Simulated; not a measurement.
# CaSb2O6, r2SCAN0: a self-consistent calculation at fixed positions

Program: an electronic-structure code (development build), plane waves with its own PAW datasets. The cell is strained, with displaced atoms. It was generated, and needn't be a real material.

## Input

Lengths are in Å, energies in eV and positions fractional. Keys for the starting density, mixing and convergence are left out.

```yaml
crystal:
  lattice:
    - [5.071318, 0.08525, 0.084543]
    - [-2.461831, 4.318928, -0.014519]
    - [0.08102, 0.03071, 5.035571]
  atoms:
    - { symbol: Ca, position: [0.993836, 0.985424, 0.00114] }
    - { symbol: Sb, position: [0.320933, 0.660908, 0.51085] }
    - { symbol: Sb, position: [0.658129, 0.318807, 0.51521] }
    - { symbol: O, position: [0.376068, 0.006516, 0.29677] }
    - { symbol: O, position: [0.988073, 0.360002, 0.288571] }
    - { symbol: O, position: [0.622665, 0.612744, 0.29102] }
    - { symbol: O, position: [0.984021, 0.626339, 0.711014] }
    - { symbol: O, position: [0.641735, 0.999887, 0.716099] }
    - { symbol: O, position: [0.371061, 0.357598, 0.710027] }
kpoints:
  mp_grid: { grid: [3, 3, 2], shift: [0, 0, 0] }
magnetization:
  spin_polarized: false
scf:
  occupations: { method: fermi_dirac }
hamiltonian:
  pseudopotentials: { kind: paw }
  xc: r2scan0
basis:
  ecutwfc: 500
```

## Result

The hybrid ran on the mesh above. Its free energy and density were then corrected to a 4×4×4 mesh, by adding the change that an r2SCAN run showed between the two meshes.

- Free energy: -18230.5134 eV per cell, -2025.6126 eV per atom (its zero depends on the PAW datasets)
- Valence electrons: 76
- k-points at the start of the run: 10
- Spin: not polarised

Electrons near each atom are the smooth valence density's integral over a sphere (radii in Å: Ca 1.40, Sb 1.40, O 0.95). The spheres may overlap, only waves up to 11 Å⁻¹ are summed, and the values aren't ionic charges.

| Atom | Electrons |
|---|---|
| Ca 1 | 8.47 |
| Sb 2 | 14.26 |
| Sb 3 | 14.91 |
| O 4 | 5.91 |
| O 5 | 5.88 |
| O 6 | 5.89 |
| O 7 | 5.94 |
| O 8 | 5.92 |
| O 9 | 5.98 |

Long-wave Fourier components of the smooth valence density, as the integral over the cell of the density times exp(-iG·r), in electrons:

| h k l | d, Å | Re | Im |
|---|---|---|---|
| 0 0 1 | 5.033 | -23.9 | 1.88 |
| 1 0 0 | 4.446 | -7.64 | 0.81 |
| 0 1 0 | 4.359 | -7.14 | -1.24 |
| 1 -1 0 | 4.319 | -7.87 | -1.25 |
| 1 0 1 | 3.391 | 15.8 | 0.48 |
| 0 1 1 | 3.314 | 15.5 | 1.04 |
| 1 -1 1 | 3.314 | 17.0 | -0.17 |
| 1 0 -1 | 3.277 | 16.6 | 1.19 |
| 0 1 -1 | 3.276 | 15.7 | 1.65 |
| 1 -1 -1 | 3.243 | 16.1 | 0.52 |
| 1 1 0 | 2.558 | 8.73 | 2.33 |
| 2 -1 0 | 2.534 | 8.00 | 0.62 |
| 0 0 2 | 2.517 | -1.18 | -1.93 |
| 1 -2 0 | 2.486 | 8.14 | -0.58 |

This state isn't known to be the ground state.
